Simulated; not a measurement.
# Cu5Tb, PBE: a self-consistent calculation at fixed positions

Program: an electronic-structure code (development build), plane waves with its own PAW datasets. The cell matches entry 2106138 of the Crystallography Open Database, at 0.994 times its volume per atom.

## Input

Lengths are in Å, energies in eV and positions fractional. Keys for the starting density, mixing and convergence are left out.

```yaml
crystal:
  lattice:
    - [5.019326, 0.0, 0.0]
    - [-2.509663, 4.346866, 0.0]
    - [0.0, 0.0, 4.081321]
  atoms:
    - { symbol: Cu, position: [0.5, 0.0, 0.5] }
    - { symbol: Cu, position: [0.5, 0.5, 0.5] }
    - { symbol: Cu, position: [0.0, 0.5, 0.5] }
    - { symbol: Tb, position: [0.0, 0.0, 0.0] }
    - { symbol: Cu, position: [0.3333, 0.6667, 0.0] }
    - { symbol: Cu, position: [0.6666, 0.3333, 0.0] }
kpoints:
  mp_grid: { grid: [4, 4, 5], shift: [0.0, 0.0, 0.5] }
magnetization:
  spin_polarized: false
scf:
  occupations: { method: fermi_dirac }
  lower_state_search: "off"
hamiltonian:
  pseudopotentials: { kind: paw }
  xc: pbe
basis:
  ecutwfc: 420
```

## Result

- Free energy: -43065.5552 eV per cell, -7177.5925 eV per atom (its zero depends on the PAW datasets)
- Energy extrapolated to zero smearing: -43065.0972 eV per cell
- Valence electrons: 114
- k-points at the start of the run: 21
- Spin: not polarised

Electrons near each atom are the smooth valence density's integral over a sphere (radii in Å: Cu 1.40, Tb 1.40). The spheres may overlap, only waves up to 11 Å⁻¹ are summed, and the values aren't ionic charges.

| Atom | Electrons |
|---|---|
| Cu 1 | 18.82 |
| Cu 2 | 18.82 |
| Cu 3 | 18.82 |
| Tb 4 | 16.89 |
| Cu 5 | 18.74 |
| Cu 6 | 18.74 |

Long-wave Fourier components of the smooth valence density, as its integral over the cell times exp(-iG·r), in electrons:

| h k l | d, Å | Re | Im |
|---|---|---|---|
| 0 1 0 | 4.347 | -18.6 | 0.00 |
| 1 0 0 | 4.347 | -18.6 | -0.01 |
| 1 -1 0 | 4.347 | -18.6 | -0.01 |
| 0 0 1 | 4.081 | -2.11 | 0.00 |
| 0 1 1 | 2.975 | 11.6 | 0.00 |
| 0 1 -1 | 2.975 | 11.6 | 0.00 |
| 1 0 1 | 2.975 | 11.6 | 0.00 |
| 1 0 -1 | 2.975 | 11.6 | 0.00 |
| 1 -1 1 | 2.975 | 11.6 | 0.00 |
| 1 -1 -1 | 2.975 | 11.6 | 0.00 |
| 1 1 0 | 2.510 | 23.2 | 0.01 |
| 1 -2 0 | 2.510 | 23.2 | 0.01 |
| 2 -1 0 | 2.510 | 23.2 | 0.02 |
| 0 2 0 | 2.173 | 32.7 | 0.00 |

This state isn't known to be the ground state.
